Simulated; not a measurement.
# Ni2Sb2Mn2, a composed functional: a self-consistent calculation at fixed positions

Program: an electronic-structure code (development build), plane waves with its own PAW datasets. The cell is a slab in vacuum. It was generated, and needn't be a real material.

## Input

Lengths are in Å, energies in eV and positions fractional. Keys for the starting density, mixing and convergence are left out.

```yaml
crystal:
  lattice:
    - [5.877821, 0.0, 0.0]
    - [0.024319, 4.160206, 0.0]
    - [0.0, 0.0, 13.606361]
  atoms:
    - { symbol: Ni, position: [0.470352, 0.73303, 0.072437], spin: 2.0 }
    - { symbol: Ni, position: [0.989704, 0.276102, 0.229857], spin: 2.0 }
    - { symbol: Sb, position: [0.248615, 0.230548, 0.076673], spin: 0.0 }
    - { symbol: Sb, position: [0.730751, 0.754328, 0.223695], spin: 0.0 }
    - { symbol: Mn, position: [0.76256, 0.265146, 0.078418], spin: 4.5 }
    - { symbol: Mn, position: [0.261452, 0.743079, 0.228275], spin: 4.5 }
kpoints:
  mp_grid: { grid: [3, 4, 1], shift: [0.5, 0.0, 0.0] }
magnetization:
  spin_polarized: true
scf:
  occupations: { method: fermi_dirac }
hamiltonian:
  pseudopotentials: { kind: paw }
  xc: { exchange: r2scan, correlation: pbe }
basis:
  ecutwfc: 500
```

## Result

- Free energy: -32491.8385 eV per cell, -5415.3064 eV per atom (its zero depends on the PAW datasets)
- Energy extrapolated to zero smearing: -32491.7751 eV per cell
- Valence electrons: 96
- k-points at the start of the run: 7
- Spin: collinear
- Total spin moment of the cell: about 9.5 μB

Electrons near each atom are the smooth valence density's integral over a sphere (radii in Å: Ni 1.38, Sb 1.40, Mn 1.40). The spheres may overlap, only waves up to 11 Å⁻¹ are summed, and the values aren't ionic charges. The spin moments are the program's own, from other spheres that don't overlap.

| Atom | Electrons | Spin moment, μB |
|---|---|---|
| Ni 1 | 17.82 | 0.26 |
| Ni 2 | 17.72 | 0.24 |
| Sb 3 | 13.27 | -0.04 |
| Sb 4 | 13.24 | -0.06 |
| Mn 5 | 13.97 | 4.13 |
| Mn 6 | 14.01 | 4.09 |

Long-wave Fourier components of the smooth valence density, as its integral over the cell times exp(-iG·r), in electrons:

| h k l | d, Å | Re | Im |
|---|---|---|---|
| 0 0 1 | 13.606 | 48.3 | -67.9 |
| 0 0 2 | 6.803 | -16.7 | -48.1 |
| 1 0 0 | 5.878 | -1.09 | -2.12 |
| 1 0 1 | 5.396 | -12.3 | -9.23 |
| 1 0 -1 | 5.396 | -11.2 | 5.24 |
| 0 0 3 | 4.535 | -10.7 | -3.13 |
| 1 0 2 | 4.448 | -22.7 | 6.52 |
| 1 0 -2 | 4.448 | -21.0 | -9.56 |
| 0 1 0 | 4.160 | -4.22 | 0.26 |
| 0 1 1 | 3.978 | 1.95 | -1.42 |
| 0 1 -1 | 3.978 | -5.21 | -8.12 |
| 1 0 3 | 3.591 | -8.23 | 23.6 |
| 1 0 -3 | 3.591 | -6.62 | -26.4 |
| 0 1 2 | 3.549 | -1.66 | -7.53 |

This state isn't known to be the ground state.
